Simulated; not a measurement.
# SrTa3Mg, a composed functional: a self-consistent calculation at fixed positions

Program: an electronic-structure code (development build), plane waves with its own PAW datasets. The cell is a known structure type with other elements put in, at an estimated volume. It was generated, and needn't be a real material.

## Input

Lengths are in Å, energies in eV and positions fractional. Keys for the starting density, mixing and convergence are left out.

```yaml
crystal:
  lattice:
    - [0.0, 4.348547, 0.0]
    - [4.348547, 0.0, 0.0]
    - [2.174274, 2.174274, -5.855401]
  atoms:
    - { symbol: Sr, position: [0.0, 0.0, 0.0] }
    - { symbol: Ta, position: [0.6108, 0.6108, 0.7784] }
    - { symbol: Ta, position: [0.3892, 0.3892, 0.2216] }
    - { symbol: Ta, position: [0.75, 0.25, 0.5] }
    - { symbol: Mg, position: [0.25, 0.75, 0.5] }
kpoints:
  mp_grid: { grid: [5, 5, 3], shift: [0.5, 0.5, 0.5] }
magnetization:
  spin_polarized: false
scf:
  occupations: { method: fermi_dirac }
  lower_state_search: "off"
hamiltonian:
  pseudopotentials: { kind: paw }
  xc: { exchange: r2scan, correlation: pbe }
basis:
  ecutwfc: 500
```

## Result

- Free energy: -35301.3291 eV per cell, -7060.2658 eV per atom (its zero depends on the PAW datasets)
- Energy extrapolated to zero smearing: -35301.2531 eV per cell
- Valence electrons: 59
- k-points at the start of the run: 24
- Spin: not polarised

Electrons near each atom are the smooth valence density's integral over a sphere (radii in Å: Sr 1.40, Ta 1.40, Mg 1.40). The spheres may overlap, only waves up to 11 Å⁻¹ are summed, and the values aren't ionic charges.

| Atom | Electrons |
|---|---|
| Sr 1 | 8.15 |
| Ta 2 | 11.39 |
| Ta 3 | 11.39 |
| Ta 4 | 11.31 |
| Mg 5 | 9.36 |

Long-wave Fourier components of the smooth valence density, as its integral over the cell times exp(-iG·r), in electrons:

| h k l | d, Å | Re | Im |
|---|---|---|---|
| 0 0 1 | 5.855 | -8.00 | 0.00 |
| 0 1 0 | 4.077 | -7.21 | -0.75 |
| 1 0 0 | 4.077 | -7.21 | 0.75 |
| 0 1 1 | 4.077 | -7.21 | 0.75 |
| 1 0 1 | 4.077 | -7.21 | -0.75 |
| 1 1 1 | 3.075 | 4.35 | 0.00 |
| 1 -1 0 | 3.075 | 4.34 | 0.00 |
| 0 0 2 | 2.928 | 6.09 | 0.00 |
| 0 1 -1 | 2.905 | 10.7 | -0.77 |
| 1 0 -1 | 2.905 | 10.7 | 0.77 |
| 0 1 2 | 2.905 | 10.7 | 0.77 |
| 1 0 2 | 2.905 | 10.7 | -0.77 |
| 1 1 0 | 2.722 | 18.7 | 0.00 |
| 1 -1 1 | 2.722 | 18.7 | 0.00 |

This state isn't known to be the ground state.
